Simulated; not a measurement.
# Sc4Ga3SiMg2, r2SCAN: a self-consistent calculation at fixed positions

Program: an electronic-structure code (development build), plane waves with its own PAW datasets. The cell is a crystal's, with a point defect. It was generated, and needn't be a real material.

## Input

Lengths are in Å, energies in eV and positions fractional. Keys for the starting density, mixing and convergence are left out.

```yaml
crystal:
  lattice:
    - [7.08296, -0.03602, -0.007535]
    - [-0.03602, 7.065528, -0.009626]
    - [-0.004123, -0.005267, 3.863434]
  atoms:
    - { symbol: Sc, position: [0.194076, 0.674539, 0.478641] }
    - { symbol: Sc, position: [0.329306, 0.173527, 0.54748] }
    - { symbol: Sc, position: [0.819067, 0.331832, 0.485025] }
    - { symbol: Sc, position: [0.671546, 0.812585, 0.540761] }
    - { symbol: Ga, position: [0.363874, 0.884575, 0.94302] }
    - { symbol: Ga, position: [0.117205, 0.374555, 0.013475] }
    - { symbol: Ga, position: [0.603668, 0.142842, 0.975987] }
    - { symbol: Si, position: [0.884756, 0.61087, 0.005866] }
    - { symbol: Mg, position: [0.011277, 0.982724, 0.011078] }
    - { symbol: Mg, position: [0.511819, 0.496765, 0.00364] }
kpoints:
  mp_grid: { grid: [3, 3, 5], shift: [0.5, 0.5, 0.5] }
magnetization:
  spin_polarized: false
scf:
  occupations: { method: fermi_dirac }
  lower_state_search: "off"
hamiltonian:
  pseudopotentials: { kind: paw }
  xc: r2scan
basis:
  ecutwfc: 500
```

## Result

- Free energy: -24430.2921 eV per cell, -2443.0292 eV per atom (its zero depends on the PAW datasets)
- Energy extrapolated to zero smearing: -24430.1944 eV per cell
- Valence electrons: 107
- k-points at the start of the run: 23
- Spin: not polarised

Electrons near each atom are the smooth valence density's integral over a sphere (radii in Å: Sc 1.40, Ga 1.40, Si 1.40, Mg 1.40). The spheres may overlap, only waves up to 11 Å⁻¹ are summed, and the values aren't ionic charges.

| Atom | Electrons |
|---|---|
| Sc 1 | 9.50 |
| Sc 2 | 9.59 |
| Sc 3 | 9.50 |
| Sc 4 | 9.45 |
| Ga 5 | 12.41 |
| Ga 6 | 12.31 |
| Ga 7 | 12.34 |
| Si 8 | 3.48 |
| Mg 9 | 9.01 |
| Mg 10 | 9.07 |

Long-wave Fourier components of the smooth valence density, as its integral over the cell times exp(-iG·r), in electrons:

| h k l | d, Å | Re | Im |
|---|---|---|---|
| 1 0 0 | 7.083 | -7.98 | -8.01 |
| 0 1 0 | 7.065 | 4.50 | -6.56 |
| 1 -1 0 | 5.028 | -13.0 | 1.94 |
| 1 1 0 | 4.977 | -3.20 | -2.20 |
| 0 0 1 | 3.863 | 18.1 | 6.00 |
| 2 0 0 | 3.541 | -0.40 | -9.29 |
| 0 2 0 | 3.533 | -2.71 | 9.95 |
| 1 0 -1 | 3.395 | -5.38 | 0.44 |
| 0 1 -1 | 3.394 | 6.85 | -13.3 |
| 1 0 1 | 3.389 | -3.11 | -13.3 |
| 0 1 1 | 3.386 | 4.50 | -0.99 |
| 2 -1 0 | 3.179 | 3.77 | 10.6 |
| 1 -2 0 | 3.174 | 1.13 | -11.5 |
| 2 1 0 | 3.153 | -1.56 | 3.23 |

This state isn't known to be the ground state.
